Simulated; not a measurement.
# Al3Y3Ge2Ni, r2SCAN: a self-consistent calculation at fixed positions

Program: an electronic-structure code (development build), plane waves with its own PAW datasets. The cell is a slab in vacuum. It was generated, and needn't be a real material.

## Input

Lengths are in Å, energies in eV and positions fractional. Keys for the starting density, mixing and convergence are left out.

```yaml
crystal:
  lattice:
    - [7.19338, 0.0, 0.0]
    - [0.406613, 8.411396, 0.0]
    - [0.0, 0.0, 12.52526]
  symmetry: { detect: false, time_reversal: true }
  atoms:
    - { symbol: Al, position: [0.013559, 0.070758, 0.188351] }
    - { symbol: Al, position: [0.747252, 0.732186, 0.044494] }
    - { symbol: Al, position: [0.206504, 0.882204, 0.109597] }
    - { symbol: "Y", position: [0.032427, 0.474505, 0.151393] }
    - { symbol: "Y", position: [0.400559, 0.313209, 0.088562] }
    - { symbol: "Y", position: [0.589666, 0.755427, 0.26922] }
    - { symbol: Ge, position: [0.666807, 0.147774, 0.211635] }
    - { symbol: Ge, position: [0.345923, 0.639188, 0.024542] }
    - { symbol: Ni, position: [0.994312, 0.775544, 0.255938], spin: 2.0 }
kpoints:
  mp_grid: { grid: [3, 2, 1], shift: [0.5, 0.0, 0.0] }
magnetization:
  spin_polarized: true
scf:
  occupations: { method: gaussian, width: 0.029 }
  lower_state_search: standard
hamiltonian:
  pseudopotentials: { kind: paw }
  xc: r2scan
basis:
  ecutwfc: 500
```

## Result

- Free energy: -27642.5653 eV per cell, -3071.3961 eV per atom (its zero depends on the PAW datasets)
- Energy extrapolated to zero smearing: -27642.5653 eV per cell
- Valence electrons: 88
- k-points at the start of the run: 4
- Spin: collinear
- Total spin moment of the cell: about 2.0 μB

Electrons near each atom are the smooth valence density's integral over a sphere (radii in Å: Al 1.40, Y 1.40, Ge 1.40, Ni 1.38). The spheres may overlap, only waves up to 11 Å⁻¹ are summed, and the values aren't ionic charges. The spin moments are the program's own, from other spheres that don't overlap.

| Atom | Electrons | Spin moment, μB |
|---|---|---|
| Al 1 | 2.00 | 0.02 |
| Al 2 | 1.66 | 0.21 |
| Al 3 | 2.04 | 0.04 |
| Y 4 | 8.76 | 0.25 |
| Y 5 | 8.81 | 0.23 |
| Y 6 | 8.67 | 0.25 |
| Ge 7 | 12.74 | -0.03 |
| Ge 8 | 12.82 | -0.03 |
| Ni 9 | 17.33 | -0.21 |

Long-wave Fourier components of the smooth valence density, as its integral over the cell times exp(-iG·r), in electrons:

| h k l | d, Å | Re | Im |
|---|---|---|---|
| 0 0 1 | 12.525 | 35.5 | -62.3 |
| 0 1 0 | 8.411 | -7.01 | 18.9 |
| 1 0 0 | 7.185 | 0.05 | -1.30 |
| 0 1 1 | 6.983 | -0.86 | -2.11 |
| 0 1 -1 | 6.983 | -25.2 | 3.72 |
| 0 0 2 | 6.263 | -23.0 | -27.6 |
| 1 0 1 | 6.232 | 0.98 | -21.0 |
| 1 0 -1 | 6.232 | -17.7 | -5.65 |
| 1 1 0 | 5.598 | 5.80 | 28.7 |
| 1 -1 0 | 5.337 | -6.26 | 1.70 |
| 1 1 1 | 5.111 | 31.4 | 11.1 |
| 1 1 -1 | 5.111 | -16.3 | 7.69 |
| 0 1 2 | 5.023 | -27.4 | 0.33 |
| 0 1 -2 | 5.023 | -5.51 | -14.3 |

This state isn't known to be the ground state.
